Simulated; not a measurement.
# RbNb, a composed functional: a self-consistent calculation at fixed positions

Program: an electronic-structure code (development build), plane waves with its own PAW datasets. The cell is a known structure type with other elements put in, at an estimated volume. It was generated, and needn't be a real material.

## Input

Lengths are in Å, energies in eV and positions fractional. Keys for the starting density, mixing and convergence are left out.

```yaml
crystal:
  lattice:
    - [0.0, 2.90795, 2.90795]
    - [2.90795, 0.0, 2.90795]
    - [2.90795, 2.90795, 0.0]
  atoms:
    - { symbol: Rb, position: [0.0, 0.0, 0.0] }
    - { symbol: Nb, position: [0.5, 0.5, 0.5] }
kpoints:
  mp_grid: { grid: [5, 5, 5], shift: [0.0, 0.0, 0.0] }
magnetization:
  spin_polarized: false
scf:
  occupations: { method: fermi_dirac, width: 0.0298 }
  lower_state_search: "off"
hamiltonian:
  pseudopotentials: { kind: paw }
  xc:
    exchange: { pbe: { weight: 1.0, kappa: 0.98, mu: 0.1484 } }
    correlation: { pbe: { weight: 1.0, beta: 0.0421 } }
basis:
  ecutwfc: 420
```

## Result

- Free energy: -7743.8855 eV per cell, -3871.9427 eV per atom (its zero depends on the PAW datasets)
- Energy extrapolated to zero smearing: -7743.8807 eV per cell
- Valence electrons: 22
- k-points at the start of the run: 10
- Spin: not polarised

Electrons near each atom are the smooth valence density's integral over a sphere (radii in Å: Rb 1.40, Nb 1.40). The spheres may overlap, only waves up to 11 Å⁻¹ are summed, and the values aren't ionic charges.

| Atom | Electrons |
|---|---|
| Rb 1 | 7.80 |
| Nb 2 | 11.23 |

Long-wave Fourier components of the smooth valence density, as its integral over the cell times exp(-iG·r), in electrons:

| h k l | d, Å | Re | Im |
|---|---|---|---|
| 0 1 0 | 3.358 | -2.90 | 0.00 |
| 1 0 0 | 3.358 | -2.90 | 0.00 |
| 1 1 1 | 3.358 | -2.90 | 0.00 |
| 0 0 1 | 3.358 | -2.90 | 0.00 |
| 0 1 1 | 2.908 | 10.4 | 0.00 |
| 1 0 1 | 2.908 | 10.4 | 0.00 |
| 1 1 0 | 2.908 | 10.4 | 0.00 |
| 1 2 1 | 2.056 | 5.99 | 0.00 |
| 2 1 1 | 2.056 | 5.99 | 0.00 |
| 0 1 -1 | 2.056 | 5.99 | 0.00 |
| 1 0 -1 | 2.056 | 5.99 | 0.00 |
| 1 1 2 | 2.056 | 5.99 | 0.00 |
| 1 -1 0 | 2.056 | 5.99 | 0.00 |
| 0 1 2 | 1.754 | -1.73 | 0.00 |

This state isn't known to be the ground state.
